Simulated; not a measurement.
# SnZnF6, PBE: a self-consistent calculation at fixed positions

Program: an electronic-structure code (development build), plane waves with its own PAW datasets. The cell is a known structure type with other elements put in, at an estimated volume. It was generated, and needn't be a real material.

## Input

Lengths are in Å, energies in eV and positions fractional. Keys for the starting density, mixing and convergence are left out.

```yaml
crystal:
  lattice:
    - [2.689525, 4.658387, 0.0]
    - [-2.689525, 4.658387, 0.0]
    - [0.0, -3.105591, 4.685043]
  atoms:
    - { symbol: Sn, position: [0.0, 0.0, 0.0] }
    - { symbol: Zn, position: [0.5, 0.5, 0.5] }
    - { symbol: F, position: [0.421, 0.809, 0.249] }
    - { symbol: F, position: [0.019, 0.421, 0.249] }
    - { symbol: F, position: [0.809, 0.019, 0.249] }
    - { symbol: F, position: [0.579, 0.191, 0.751] }
    - { symbol: F, position: [0.981, 0.579, 0.751] }
    - { symbol: F, position: [0.191, 0.981, 0.751] }
kpoints:
  mp_grid: { grid: [4, 4, 4], shift: [0.0, 0.0, 0.5] }
magnetization:
  spin_polarized: false
scf:
  occupations: { method: methfessel_paxton, width: 0.0679 }
  lower_state_search: "off"
hamiltonian:
  pseudopotentials: { kind: paw }
  xc: pbe
basis:
  ecutwfc: 420
```

## Result

- Free energy: -14193.7728 eV per cell, -1774.2216 eV per atom (its zero depends on the PAW datasets)
- Energy extrapolated to zero smearing: -14193.7728 eV per cell
- Valence electrons: 68
- k-points at the start of the run: 12
- Spin: not polarised

Electrons near each atom are the smooth valence density's integral over a sphere (radii in Å: Sn 1.40, Zn 1.40, F 0.96). The spheres may overlap, only waves up to 11 Å⁻¹ are summed, and the values aren't ionic charges.

| Atom | Electrons |
|---|---|
| Sn 1 | 12.51 |
| Zn 2 | 10.41 |
| F 3 | 6.66 |
| F 4 | 6.66 |
| F 5 | 6.66 |
| F 6 | 6.66 |
| F 7 | 6.66 |
| F 8 | 6.66 |

Long-wave Fourier components of the smooth valence density, as its integral over the cell times exp(-iG·r), in electrons:

| h k l | d, Å | Re | Im |
|---|---|---|---|
| 0 0 1 | 4.685 | 0.92 | 0.00 |
| 0 1 0 | 4.422 | 6.59 | 0.00 |
| 1 0 0 | 4.422 | 6.59 | 0.00 |
| 1 1 -1 | 4.422 | 6.59 | 0.00 |
| 0 1 -1 | 3.883 | 14.6 | 0.00 |
| 1 0 -1 | 3.883 | 14.6 | 0.00 |
| 1 1 0 | 3.883 | 14.6 | 0.00 |
| 0 1 1 | 2.805 | 19.2 | 0.00 |
| 1 0 1 | 2.805 | 19.2 | 0.00 |
| 1 1 -2 | 2.805 | 19.2 | 0.00 |
| 1 2 -1 | 2.689 | 1.53 | 0.00 |
| 2 1 -1 | 2.689 | 1.53 | 0.00 |
| 1 -1 0 | 2.689 | 1.53 | 0.00 |
| 0 1 -2 | 2.407 | -5.39 | 0.00 |

This state isn't known to be the ground state.
